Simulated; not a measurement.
# Ta5As4, a composed functional: a self-consistent calculation at fixed positions

Program: an electronic-structure code (development build), plane waves with its own PAW datasets. The cell matches entry 8104117 of the Crystallography Open Database, at 1.008 times its volume per atom.

## Input

Lengths are in Å, energies in eV and positions fractional. Keys for the starting density, mixing and convergence are left out.

```yaml
crystal:
  lattice:
    - [0.0, 0.0, 3.439185]
    - [4.912441, -4.912441, 1.719593]
    - [4.912441, 4.912441, -1.719593]
  atoms:
    - { symbol: Ta, position: [0.0, 0.0, 0.0] }
    - { symbol: As, position: [0.284, 0.7678, 0.3358] }
    - { symbol: As, position: [0.0518, 0.6642, 0.7678] }
    - { symbol: As, position: [0.716, 0.2322, 0.6642] }
    - { symbol: As, position: [0.9482, 0.3358, 0.2322] }
    - { symbol: Ta, position: [0.3682, 0.9368, 0.6732] }
    - { symbol: Ta, position: [0.305, 0.3268, 0.9368] }
    - { symbol: Ta, position: [0.6318, 0.0632, 0.3268] }
    - { symbol: Ta, position: [0.695, 0.6732, 0.0632] }
kpoints:
  mp_grid: { grid: [3, 2, 2], shift: [0, 0, 0] }
magnetization:
  spin_polarized: false
scf:
  occupations: { method: fermi_dirac }
hamiltonian:
  pseudopotentials: { kind: paw }
  xc:
    exchange: hjs_pbesol
    correlation: pbesol
    exx: { coeff: 0.227, omega: 0.193 }
basis:
  ecutwfc: 420
```

## Result

The hybrid ran on the mesh above. Its free energy and density were then corrected to a 6×3×3 mesh, by adding the change that a PBEsol run showed between the two meshes.

- Free energy: -68488.8936 eV per cell, -7609.8771 eV per atom (its zero depends on the PAW datasets)
- Valence electrons: 125
- k-points at the start of the run: 8
- Spin: not polarised

Electrons near each atom are the smooth valence density's integral over a sphere (radii in Å: Ta 1.40, As 1.40). The spheres may overlap, only waves up to 11 Å⁻¹ are summed, and the values aren't ionic charges.

| Atom | Electrons |
|---|---|
| Ta 1 | 11.39 |
| As 2 | 14.39 |
| As 3 | 14.39 |
| As 4 | 14.39 |
| As 5 | 14.39 |
| Ta 6 | 11.31 |
| Ta 7 | 11.31 |
| Ta 8 | 11.31 |
| Ta 9 | 11.31 |

Long-wave Fourier components of the smooth valence density, as its integral over the cell times exp(-iG·r), in electrons:

| h k l | d, Å | Re | Im |
|---|---|---|---|
| 0 0 1 | 6.947 | 10.6 | 0.00 |
| 0 1 0 | 6.947 | 10.6 | 0.00 |
| 0 1 -1 | 4.912 | -9.79 | 0.00 |
| 0 1 1 | 4.912 | -9.79 | 0.00 |
| 0 0 2 | 3.474 | -22.0 | 0.00 |
| 0 2 0 | 3.474 | -22.0 | 0.00 |
| 1 0 0 | 3.246 | 8.12 | 0.00 |
| 1 0 -1 | 3.246 | 8.12 | 0.00 |
| 1 1 -1 | 3.246 | 8.12 | 0.00 |
| 1 1 0 | 3.246 | 8.12 | 0.00 |
| 0 1 -2 | 3.107 | 13.6 | 0.00 |
| 0 1 2 | 3.107 | -4.53 | 0.00 |
| 0 2 1 | 3.107 | 13.6 | 0.00 |
| 0 2 -1 | 3.107 | -4.53 | 0.00 |

This state isn't known to be the ground state.
